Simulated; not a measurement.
# GaCl4, r2SCAN: a self-consistent calculation at fixed positions

Program: an electronic-structure code (development build), plane waves with its own PAW datasets. The system is an isolated atom, molecule or cluster in a periodic box.

## Input

Lengths are in Å, energies in eV and positions fractional. Keys for the starting density, mixing and convergence are left out.

```yaml
crystal:
  lattice:
    - [14.430794, 0.0, 0.0]
    - [0.0, 14.430794, 0.0]
    - [0.0, 0.0, 14.430794]
  atoms:
    - { symbol: Ga, position: [0.5, 0.5, 0.5] }
    - { symbol: Cl, position: [0.58695539, 0.58695539, 0.58695539] }
    - { symbol: Cl, position: [0.58695539, 0.41304461, 0.41304461] }
    - { symbol: Cl, position: [0.41304461, 0.58695539, 0.41304461] }
    - { symbol: Cl, position: [0.41304461, 0.41304461, 0.58695539] }
kpoints:
  mp_grid: { grid: [1, 1, 1], shift: [0.0, 0.0, 0.0] }
magnetization:
  spin_polarized: true
scf:
  occupations: { method: fermi_dirac }
hamiltonian:
  pseudopotentials: { kind: paw }
  xc: r2scan
basis:
  ecutwfc: 500
```

## Result

- Free energy: -8128.5159 eV per cell, -1625.7032 eV per atom (its zero depends on the PAW datasets)
- Energy extrapolated to zero smearing: -8128.3998 eV per cell
- Valence electrons: 41
- k-points at the start of the run: 1
- Spin: collinear
- Total spin moment of the cell: about 0.9 μB

Electrons near each atom are the smooth valence density's integral over a sphere (radii in Å: Ga 1.40, Cl 1.28). The spheres may overlap, only waves up to 11 Å⁻¹ are summed, and the values aren't ionic charges. The spin moments are the program's own, from other spheres that don't overlap.

| Atom | Electrons | Spin moment, μB |
|---|---|---|
| Ga 1 | 12.53 | -0.01 |
| Cl 2 | 6.15 | 0.15 |
| Cl 3 | 6.15 | 0.15 |
| Cl 4 | 6.15 | 0.15 |
| Cl 5 | 6.15 | 0.15 |

Long-wave Fourier components of the smooth valence density, as its integral over the cell times exp(-iG·r), in electrons:

| h k l | d, Å | Re | Im |
|---|---|---|---|
| 0 0 1 | 14.431 | -35.9 | 0.00 |
| 0 1 0 | 14.431 | -35.9 | 0.00 |
| 1 0 0 | 14.431 | -35.9 | 0.00 |
| 0 1 1 | 10.204 | 31.6 | 0.00 |
| 0 1 -1 | 10.204 | 31.6 | 0.00 |
| 1 0 1 | 10.204 | 31.6 | 0.00 |
| 1 0 -1 | 10.204 | 31.6 | 0.00 |
| 1 1 0 | 10.204 | 31.6 | 0.00 |
| 1 -1 0 | 10.204 | 31.6 | 0.00 |
| 1 1 1 | 8.332 | -28.0 | -3.57 |
| 1 1 -1 | 8.332 | -28.0 | 3.57 |
| 1 -1 1 | 8.332 | -28.0 | 3.57 |
| 1 -1 -1 | 8.332 | -28.0 | -3.57 |
| 0 0 2 | 7.215 | 23.3 | 0.00 |

This state isn't known to be the ground state.
